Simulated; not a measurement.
# MnNbF6, r2SCAN +U: a self-consistent calculation at fixed positions

Program: an electronic-structure code (development build), plane waves with its own PAW datasets. The cell is a slab in vacuum. It was generated, and needn't be a real material.

## Input

Lengths are in Å, energies in eV and positions fractional. Keys for the starting density, mixing and convergence are left out.

```yaml
crystal:
  lattice:
    - [5.440384, 0.0, 0.0]
    - [0.004082, -5.748103, 0.0]
    - [0.0, 0.0, 19.50945593]
  atoms:
    - { symbol: Mn, position: [0.162648, 0.151282, 0.53485249], spin: 4.5 }
    - { symbol: Nb, position: [0.637387, 0.679497, 0.53097364], spin: 1.0 }
    - { symbol: F, position: [0.233557, 0.157062, 0.43568616], spin: 0.0 }
    - { symbol: F, position: [0.382916, 0.8856, 0.56431384], spin: 0.0 }
    - { symbol: F, position: [0.825376, 0.989481, 0.51176073], spin: 0.0 }
    - { symbol: F, position: [0.570857, 0.643763, 0.43969392], spin: 0.0 }
    - { symbol: F, position: [0.972505, 0.48222, 0.51542619], spin: 0.0 }
    - { symbol: F, position: [0.479238, 0.426426, 0.54650288], spin: 0.0 }
kpoints:
  mp_grid: { grid: [4, 3, 1], shift: [0.5, 0.5, 0.0] }
magnetization:
  spin_polarized: true
scf:
  occupations: { method: gaussian, width: 0.0112 }
hamiltonian:
  pseudopotentials: { kind: paw }
  xc: r2scan
  hubbard:
    projectors: all-electron-ortho-atomic
    sites: [{ species: Nb, l: d, u_eff: 1.65 }]
efield:
  axis: 3
  dipole_correction: true
basis:
  ecutwfc: 500
```

## Result

- Free energy: -13327.4350 eV per cell, -1665.9294 eV per atom (its zero depends on the PAW datasets)
- Energy extrapolated to zero smearing: -13327.4350 eV per cell
- Valence electrons: 70
- k-points at the start of the run: 6
- Spin: collinear
- Total spin moment of the cell: about 6.0 μB

Electrons near each atom are the smooth valence density's integral over a sphere (radii in Å: Mn 1.40, Nb 1.40, F 0.96). The spheres may overlap, only waves up to 11 Å⁻¹ are summed, and the values aren't ionic charges. The spin moments are the program's own, from other spheres that don't overlap.

| Atom | Electrons | Spin moment, μB |
|---|---|---|
| Mn 1 | 14.04 | 3.94 |
| Nb 2 | 12.27 | 0.33 |
| F 3 | 6.66 | 0.16 |
| F 4 | 6.81 | 0.03 |
| F 5 | 6.73 | 0.02 |
| F 6 | 6.73 | 0.06 |
| F 7 | 6.71 | 0.05 |
| F 8 | 6.89 | 0.00 |

Eigenvalues of the Hubbard occupation matrices (spin up; spin down):

- Nb 2 4d: 0.19 0.21 0.24 0.28 0.93; 0.16 0.16 0.19 0.24 0.26

Long-wave Fourier components of the smooth valence density, as the integral over the cell of the density times exp(-iG·r), in electrons:

| h k l | d, Å | Re | Im |
|---|---|---|---|
| 0 0 1 | 19.509 | -66.8 | 5.99 |
| 0 0 2 | 9.755 | 57.6 | -11.5 |
| 0 0 3 | 6.503 | -44.3 | 16.3 |
| 0 1 0 | 5.748 | 1.96 | -0.83 |
| 0 1 1 | 5.514 | -2.31 | 1.88 |
| 0 1 -1 | 5.514 | -1.11 | -0.02 |
| 1 0 0 | 5.440 | -6.69 | -5.61 |
| 1 0 1 | 5.240 | 6.46 | 4.01 |
| 1 0 -1 | 5.240 | 4.87 | 5.54 |
| 0 1 2 | 4.952 | 1.92 | -2.88 |
| 0 1 -2 | 4.952 | 0.17 | 0.51 |
| 0 0 4 | 4.877 | 29.1 | -20.0 |
| 1 0 2 | 4.751 | -4.33 | -1.14 |
| 1 0 -2 | 4.751 | -1.31 | -3.75 |

This state isn't known to be the ground state.
